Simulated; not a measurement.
# Sr4Ni4O8, PBE +U: a self-consistent calculation at fixed positions

Program: an electronic-structure code (development build), plane waves with its own PAW datasets. The cell matches entry 2002309 of the Crystallography Open Database, at 1.003 times its volume per atom.

## Input

Lengths are in Å, energies in eV and positions fractional. Keys for the starting density, mixing and convergence are left out.

```yaml
crystal:
  lattice:
    - [3.58442936, 0.0, 0.0]
    - [1.79221468, -8.18883457, -3.91874922]
    - [1.79221468, 8.18883457, -3.91874922]
  atoms:
    - { symbol: Sr, position: [0.125, 0.544, 0.206] }
    - { symbol: Sr, position: [0.625, 0.044, 0.706] }
    - { symbol: Sr, position: [0.375, 0.956, 0.294] }
    - { symbol: Sr, position: [0.875, 0.456, 0.794] }
    - { symbol: Ni, position: [0.125, 0.814, 0.936] }
    - { symbol: Ni, position: [0.625, 0.314, 0.436] }
    - { symbol: Ni, position: [0.375, 0.686, 0.564] }
    - { symbol: Ni, position: [0.875, 0.186, 0.064] }
    - { symbol: O, position: [0.125, 0.93, 0.82] }
    - { symbol: O, position: [0.625, 0.43, 0.32] }
    - { symbol: O, position: [0.375, 0.57, 0.68] }
    - { symbol: O, position: [0.875, 0.07, 0.18] }
    - { symbol: O, position: [0.125, 0.694, 0.056] }
    - { symbol: O, position: [0.625, 0.194, 0.556] }
    - { symbol: O, position: [0.375, 0.806, 0.444] }
    - { symbol: O, position: [0.875, 0.306, 0.944] }
kpoints:
  mp_grid: { grid: [6, 3, 3], shift: [0.5, 0.0, 0.0] }
magnetization:
  spin_polarized: true
scf:
  occupations: { method: gaussian, width: 0.0335 }
hamiltonian:
  pseudopotentials: { kind: paw }
  xc: pbe
  hubbard:
    projectors: all-electron-ortho-atomic
    sites: [{ species: Ni, l: d, u: 3.34, j: 0.75 }]
basis:
  ecutwfc: 420
```

## Result

- Free energy: -42080.0806 eV per cell, -2630.0050 eV per atom (its zero depends on the PAW datasets)
- Energy extrapolated to zero smearing: -42080.0806 eV per cell
- Valence electrons: 160
- k-points at the start of the run: 27 (the crystal's symmetry wasn't imposed)
- Spin: collinear, with every site's spin moment under 0.01 μB

Electrons near each atom are the smooth valence density's integral over a sphere (radii in Å: Sr 1.40, Ni 1.38, O 0.95). The spheres may overlap, only waves up to 11 Å⁻¹ are summed, and the values aren't ionic charges.

| Atom | Electrons |
|---|---|
| Sr 1 | 8.14 |
| Sr 2 | 8.14 |
| Sr 3 | 8.14 |
| Sr 4 | 8.14 |
| Ni 5 | 18.01 |
| Ni 6 | 18.01 |
| Ni 7 | 18.01 |
| Ni 8 | 18.01 |
| O 9 | 5.68 |
| O 10 | 5.68 |
| O 11 | 5.68 |
| O 12 | 5.68 |
| O 13 | 5.64 |
| O 14 | 5.64 |
| O 15 | 5.64 |
| O 16 | 5.64 |

Long-wave Fourier components of the smooth valence density, as its integral over the cell times exp(-iG·r), in electrons:

| h k l | d, Å | Re | Im |
|---|---|---|---|
| 0 1 -1 | 8.189 | 33.8 | 0.00 |
| 0 2 -2 | 4.094 | -8.60 | 0.00 |
| 0 0 2 | 3.535 | 23.8 | 0.00 |
| 0 2 0 | 3.535 | -23.8 | 0.00 |
| 1 0 1 | 3.502 | 69.2 | 0.00 |
| 1 1 0 | 3.502 | 69.2 | 0.00 |
| 1 2 -1 | 2.996 | 32.1 | 0.00 |
| 1 -1 2 | 2.996 | 32.1 | 0.00 |
| 0 3 -1 | 2.831 | -33.8 | 0.00 |
| 0 1 -3 | 2.831 | 33.7 | 0.00 |
| 0 3 -3 | 2.730 | -11.3 | 0.00 |
| 1 0 -1 | 2.611 | 41.8 | 0.00 |
| 1 1 2 | 2.611 | 41.8 | 0.00 |
| 1 2 1 | 2.611 | -41.8 | 0.00 |

This state isn't known to be the ground state.
